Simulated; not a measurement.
# La2S2, r2SCAN: a self-consistent calculation at fixed positions

Program: an electronic-structure code (development build), plane waves with its own PAW datasets. The cell is strained, with displaced atoms. It was generated, and needn't be a real material.

## Input

Lengths are in Å, energies in eV and positions fractional. Keys for the starting density, mixing and convergence are left out.

```yaml
crystal:
  lattice:
    - [-2.843547, -0.00615, 2.918891]
    - [2.857151, -0.043389, 2.932495]
    - [-0.037239, 5.622405, -0.049539]
  atoms:
    - { symbol: La, position: [0.991685, 0.021918, 0.947698] }
    - { symbol: La, position: [0.494709, 0.480724, 0.536372] }
    - { symbol: S, position: [0.997596, 0.96957, 0.488502] }
    - { symbol: S, position: [0.515259, 0.487171, 0.990123] }
kpoints:
  mp_grid: { grid: [5, 5, 3], shift: [0.5, 0.0, 0.0] }
magnetization:
  spin_polarized: false
scf:
  occupations: { method: fermi_dirac }
  lower_state_search: "off"
hamiltonian:
  pseudopotentials: { kind: paw }
  xc: r2scan
basis:
  ecutwfc: 500
```

## Result

- Free energy: -14349.4819 eV per cell, -3587.3705 eV per atom (its zero depends on the PAW datasets)
- Energy extrapolated to zero smearing: -14349.4514 eV per cell
- Valence electrons: 34
- k-points at the start of the run: 38
- Spin: not polarised

Electrons near each atom are the smooth valence density's integral over a sphere (radii in Å: La 1.40, S 1.32). The spheres may overlap, only waves up to 11 Å⁻¹ are summed, and the values aren't ionic charges.

| Atom | Electrons |
|---|---|
| La 1 | 8.37 |
| La 2 | 8.36 |
| S 3 | 5.58 |
| S 4 | 5.61 |

Long-wave Fourier components of the smooth valence density, as its integral over the cell times exp(-iG·r), in electrons:

| h k l | d, Å | Re | Im |
|---|---|---|---|
| 0 0 1 | 5.621 | -0.22 | 4.37 |
| 0 1 0 | 4.092 | -0.07 | -1.16 |
| 1 0 0 | 4.074 | 0.01 | 0.57 |
| 0 1 -1 | 3.343 | 2.36 | -0.96 |
| 1 0 -1 | 3.303 | 2.80 | 0.61 |
| 1 0 1 | 3.294 | 2.66 | 0.67 |
| 0 1 1 | 3.275 | 3.09 | -0.88 |
| 1 1 0 | 2.925 | 12.8 | 0.76 |
| 1 -1 0 | 2.850 | 12.0 | -0.50 |
| 0 0 2 | 2.811 | 10.7 | 1.24 |
| 1 1 -1 | 2.614 | -0.02 | -2.84 |
| 1 1 1 | 2.577 | 0.00 | 0.53 |
| 1 -1 1 | 2.556 | -0.24 | 2.34 |
| 1 -1 -1 | 2.529 | 0.00 | -0.82 |

This state isn't known to be the ground state.
